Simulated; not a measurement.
# NiCr2S4NbH2, r2SCAN: a self-consistent calculation at fixed positions

Program: an electronic-structure code (development build), plane waves with its own PAW datasets. The cell is a stack of two films. It was generated, and needn't be a real material.

## Input

Lengths are in Å, energies in eV and positions fractional. Keys for the starting density, mixing and convergence are left out.

```yaml
crystal:
  lattice:
    - [3.364593, 0.0295, 0.073413]
    - [0.046617, 5.206957, 0.042581]
    - [0.192696, 0.070728, 8.337688]
  atoms:
    - { symbol: Ni, position: [0.260748, 0.35988, 0.476258], spin: 2.0 }
    - { symbol: Cr, position: [0.685294, 0.845217, 0.115777], spin: 3.0 }
    - { symbol: Cr, position: [0.291433, 0.346236, 0.071227], spin: 3.0 }
    - { symbol: S, position: [0.785011, 0.18385, 0.624762] }
    - { symbol: S, position: [0.803674, 0.526091, 0.277685] }
    - { symbol: S, position: [0.241349, 0.693032, 0.644116] }
    - { symbol: S, position: [0.26156, 0.008065, 0.297227] }
    - { symbol: Nb, position: [0.11457, 0.20391, 0.855904], spin: 1.0 }
    - { symbol: H, position: [0.618528, 0.474188, 0.883879] }
    - { symbol: H, position: [0.562732, 0.955954, 0.901342] }
kpoints:
  mp_grid: { grid: [5, 4, 2], shift: [0.0, 0.0, 0.5] }
magnetization:
  spin_polarized: true
scf:
  occupations: { method: fermi_dirac, width: 0.0859 }
hamiltonian:
  pseudopotentials: { kind: paw }
  xc: r2scan
basis:
  ecutwfc: 500
```

## Result

- Free energy: -20828.1334 eV per cell, -2082.8133 eV per atom (its zero depends on the PAW datasets)
- Energy extrapolated to zero smearing: -20828.0765 eV per cell
- Valence electrons: 85
- k-points at the start of the run: 20
- Spin: collinear
- Total spin moment of the cell: about 1.2 μB

Electrons near each atom are the smooth valence density's integral over a sphere (radii in Å: Ni 1.38, Cr 1.40, S 1.32, Nb 1.40, H 0.66). The spheres may overlap, only waves up to 11 Å⁻¹ are summed, and the values aren't ionic charges. The spin moments are the program's own, from other spheres that don't overlap.

| Atom | Electrons | Spin moment, μB |
|---|---|---|
| Ni 1 | 17.79 | 0.85 |
| Cr 2 | 13.45 | 2.42 |
| Cr 3 | 13.75 | -2.17 |
| S 4 | 5.54 | -0.09 |
| S 5 | 5.51 | 0.01 |
| S 6 | 5.10 | -0.10 |
| S 7 | 5.41 | -0.07 |
| Nb 8 | 11.68 | 0.17 |
| H 9 | 0.60 | -0.02 |
| H 10 | 0.66 | -0.03 |

Long-wave Fourier components of the smooth valence density, as its integral over the cell times exp(-iG·r), in electrons:

| h k l | d, Å | Re | Im |
|---|---|---|---|
| 0 0 1 | 8.331 | 3.67 | -8.96 |
| 0 1 0 | 5.206 | -7.24 | -21.4 |
| 0 1 1 | 4.447 | 17.0 | 7.11 |
| 0 1 -1 | 4.383 | 2.19 | 3.04 |
| 0 0 2 | 4.165 | 13.3 | -9.13 |
| 1 0 0 | 3.362 | -1.38 | -19.1 |
| 0 1 2 | 3.278 | 0.35 | -15.3 |
| 0 1 -2 | 3.227 | -22.7 | -12.5 |
| 1 0 1 | 3.167 | 0.75 | 16.7 |
| 1 0 -1 | 3.070 | -5.51 | 2.50 |
| 1 1 0 | 2.846 | -24.2 | 8.53 |
| 1 -1 0 | 2.802 | 24.6 | 19.1 |
| 0 0 3 | 2.777 | -14.5 | -11.8 |
| 1 1 1 | 2.733 | -1.66 | 6.99 |

This state isn't known to be the ground state.
